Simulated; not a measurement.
# TiSb, PBE: a self-consistent calculation at fixed positions

Program: an electronic-structure code (development build), plane waves with its own PAW datasets. The cell is a known structure type with other elements put in, then strained and with its atoms displaced. It was generated, and needn't be a real material.

## Input

Lengths are in Å, energies in eV and positions fractional. Keys for the starting density, mixing and convergence are left out.

```yaml
crystal:
  lattice:
    - [-0.100124, 2.838313, 2.638994]
    - [2.986745, -0.110611, 2.64948]
    - [2.96954, 2.831596, -0.093406]
  atoms:
    - { symbol: Ti, position: [0.057635, 0.97953, 0.986725] }
    - { symbol: Sb, position: [0.517586, 0.584927, 0.462649] }
kpoints:
  mp_grid: { grid: [5, 5, 5], shift: [0.5, 0.5, 0.5] }
magnetization:
  spin_polarized: false
scf:
  occupations: { method: fermi_dirac }
  lower_state_search: "off"
hamiltonian:
  pseudopotentials: { kind: paw }
  xc: pbe
basis:
  ecutwfc: 420
```

## Result

- Free energy: -8984.3026 eV per cell, -4492.1513 eV per atom (its zero depends on the PAW datasets)
- Energy extrapolated to zero smearing: -8984.2597 eV per cell
- Valence electrons: 27
- k-points at the start of the run: 63
- Spin: not polarised

Electrons near each atom are the smooth valence density's integral over a sphere (radii in Å: Ti 1.40, Sb 1.40). The spheres may overlap, only waves up to 11 Å⁻¹ are summed, and the values aren't ionic charges.

| Atom | Electrons |
|---|---|
| Ti 1 | 10.79 |
| Sb 2 | 13.34 |

Long-wave Fourier components of the smooth valence density, as its integral over the cell times exp(-iG·r), in electrons:

| h k l | d, Å | Re | Im |
|---|---|---|---|
| 0 1 0 | 3.353 | -0.55 | 6.03 |
| 0 0 1 | 3.335 | -1.60 | -1.62 |
| 1 0 0 | 3.330 | -2.29 | -1.74 |
| 1 1 1 | 3.186 | -1.07 | 2.61 |
| 0 1 1 | 3.025 | 15.7 | -1.06 |
| 1 0 1 | 2.887 | 15.3 | -0.90 |
| 1 1 0 | 2.689 | 12.7 | -6.29 |
| 1 -1 0 | 2.132 | 10.4 | 0.10 |
| 1 1 2 | 2.048 | 10.9 | -1.38 |
| 1 0 -1 | 2.041 | 10.1 | -4.16 |
| 0 1 -1 | 2.006 | 9.03 | -3.84 |
| 1 2 1 | 1.980 | 8.18 | -4.76 |
| 2 1 1 | 1.931 | 8.85 | -5.03 |
| 1 -1 -1 | 1.825 | -1.44 | -3.30 |

This state isn't known to be the ground state.
